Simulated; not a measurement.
# Ga2H2Sr, a composed functional: a self-consistent calculation at fixed positions

Program: an electronic-structure code (development build), plane waves with its own PAW datasets. The cell matches entry 4123997 of the Crystallography Open Database, at 1.021 times its volume per atom.

## Input

Lengths are in Å, energies in eV and positions fractional. Keys for the starting density, mixing and convergence are left out.

```yaml
crystal:
  lattice:
    - [2.211654, 3.830694, 0.0]
    - [-2.211654, 3.830694, 0.0]
    - [0.0, 0.0, 4.731204]
  atoms:
    - { symbol: Ga, position: [0.3333, 0.3334, 0.4656] }
    - { symbol: Ga, position: [0.6667, 0.6666, 0.5344] }
    - { symbol: H, position: [0.3333, 0.3334, 0.1067] }
    - { symbol: H, position: [0.6667, 0.6666, 0.8933] }
    - { symbol: Sr, position: [0.0, 0.0, 0.0] }
kpoints:
  mp_grid: { grid: [3, 3, 3], shift: [0, 0, 0] }
magnetization:
  spin_polarized: false
scf:
  occupations: { method: fermi_dirac }
hamiltonian:
  pseudopotentials: { kind: paw }
  xc:
    exchange: pbe
    correlation: pbe
    exx: { coeff: 0.334, omega: 0.328 }
basis:
  ecutwfc: 420
```

## Result

The hybrid ran on the mesh above. Its free energy and density were then corrected to a 5×5×4 mesh, by adding the change that a PBE run showed between the two meshes.

- Free energy: -11148.9036 eV per cell, -2229.7807 eV per atom (its zero depends on the PAW datasets)
- Valence electrons: 38
- k-points at the start of the run: 10
- Spin: not polarised

Electrons near each atom are the smooth valence density's integral over a sphere (radii in Å: Ga 1.40, H 0.66, Sr 1.40). The spheres may overlap, only waves up to 11 Å⁻¹ are summed, and the values aren't ionic charges.

| Atom | Electrons |
|---|---|
| Ga 1 | 12.21 |
| Ga 2 | 12.21 |
| H 3 | 0.66 |
| H 4 | 0.66 |
| Sr 5 | 7.98 |

Long-wave Fourier components of the smooth valence density, as its integral over the cell times exp(-iG·r), in electrons:

| h k l | d, Å | Re | Im |
|---|---|---|---|
| 0 0 1 | 4.731 | -13.3 | 0.00 |
| 0 1 0 | 3.831 | -5.21 | 0.00 |
| 1 1 0 | 3.831 | -5.20 | 0.00 |
| 1 0 0 | 3.831 | -5.20 | 0.00 |
| 0 1 1 | 2.977 | 8.70 | 0.00 |
| 0 1 -1 | 2.977 | 17.0 | 0.00 |
| 1 1 1 | 2.977 | 17.0 | 0.00 |
| 1 1 -1 | 2.977 | 8.68 | 0.00 |
| 1 0 1 | 2.977 | 8.68 | 0.00 |
| 1 0 -1 | 2.977 | 17.0 | 0.00 |
| 0 0 2 | 2.366 | 18.0 | 0.00 |
| 1 2 0 | 2.212 | 18.8 | 0.00 |
| 1 -1 0 | 2.212 | 18.8 | 0.00 |
| 2 1 0 | 2.212 | 18.8 | 0.00 |

This state isn't known to be the ground state.
